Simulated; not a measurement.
# TmPd2Si2, a composed functional: a self-consistent calculation at fixed positions

Program: an electronic-structure code (development build), plane waves with its own PAW datasets. The cell matches entry 1538946 of the Crystallography Open Database, at 1.041 times its volume per atom.

## Input

Lengths are in Å, energies in eV and positions fractional. Keys for the starting density, mixing and convergence are left out.

```yaml
crystal:
  lattice:
    - [0.0, 4.153405, 0.0]
    - [4.153405, 0.0, 0.0]
    - [2.076702, 2.076702, -5.007802]
  atoms:
    - { symbol: Tm, position: [0.0, 0.0, 0.0] }
    - { symbol: Pd, position: [0.75, 0.25, 0.5] }
    - { symbol: Pd, position: [0.25, 0.75, 0.5] }
    - { symbol: Si, position: [0.375, 0.375, 0.25] }
    - { symbol: Si, position: [0.625, 0.625, 0.75] }
kpoints:
  mp_grid: { grid: [5, 5, 4], shift: [0.0, 0.0, 0.5] }
magnetization:
  spin_polarized: false
scf:
  occupations: { method: fermi_dirac }
  lower_state_search: "off"
hamiltonian:
  pseudopotentials: { kind: paw }
  xc: { exchange: { slater: 0.82, b88: 0.18 }, correlation: pbesol }
basis:
  ecutwfc: 420
```

## Result

- Free energy: -27565.6674 eV per cell, -5513.1335 eV per atom (its zero depends on the PAW datasets)
- Energy extrapolated to zero smearing: -27565.4505 eV per cell
- Valence electrons: 67
- k-points at the start of the run: 30
- Spin: not polarised

Electrons near each atom are the smooth valence density's integral over a sphere (radii in Å: Tm 1.40, Pd 1.40, Si 1.40). The spheres may overlap, only waves up to 11 Å⁻¹ are summed, and the values aren't ionic charges.

| Atom | Electrons |
|---|---|
| Tm 1 | 20.82 |
| Pd 2 | 17.59 |
| Pd 3 | 17.59 |
| Si 4 | 3.65 |
| Si 5 | 3.65 |

Long-wave Fourier components of the smooth valence density, as its integral over the cell times exp(-iG·r), in electrons:

| h k l | d, Å | Re | Im |
|---|---|---|---|
| 0 0 1 | 5.008 | -10.9 | 0.00 |
| 0 1 0 | 3.837 | 15.2 | 0.00 |
| 0 1 1 | 3.837 | 15.2 | 0.00 |
| 1 0 0 | 3.837 | 15.2 | 0.00 |
| 1 0 1 | 3.837 | 15.2 | 0.00 |
| 1 1 1 | 2.937 | -5.35 | 0.00 |
| 1 -1 0 | 2.937 | -5.35 | 0.00 |
| 0 1 2 | 2.602 | 15.3 | 0.00 |
| 0 1 -1 | 2.602 | 15.3 | 0.00 |
| 1 0 2 | 2.602 | 15.3 | 0.00 |
| 1 0 -1 | 2.602 | 15.3 | 0.00 |
| 1 1 0 | 2.533 | 34.0 | 0.00 |
| 1 1 2 | 2.533 | 34.0 | 0.00 |
| 1 -1 1 | 2.533 | 33.9 | 0.00 |

This state isn't known to be the ground state.
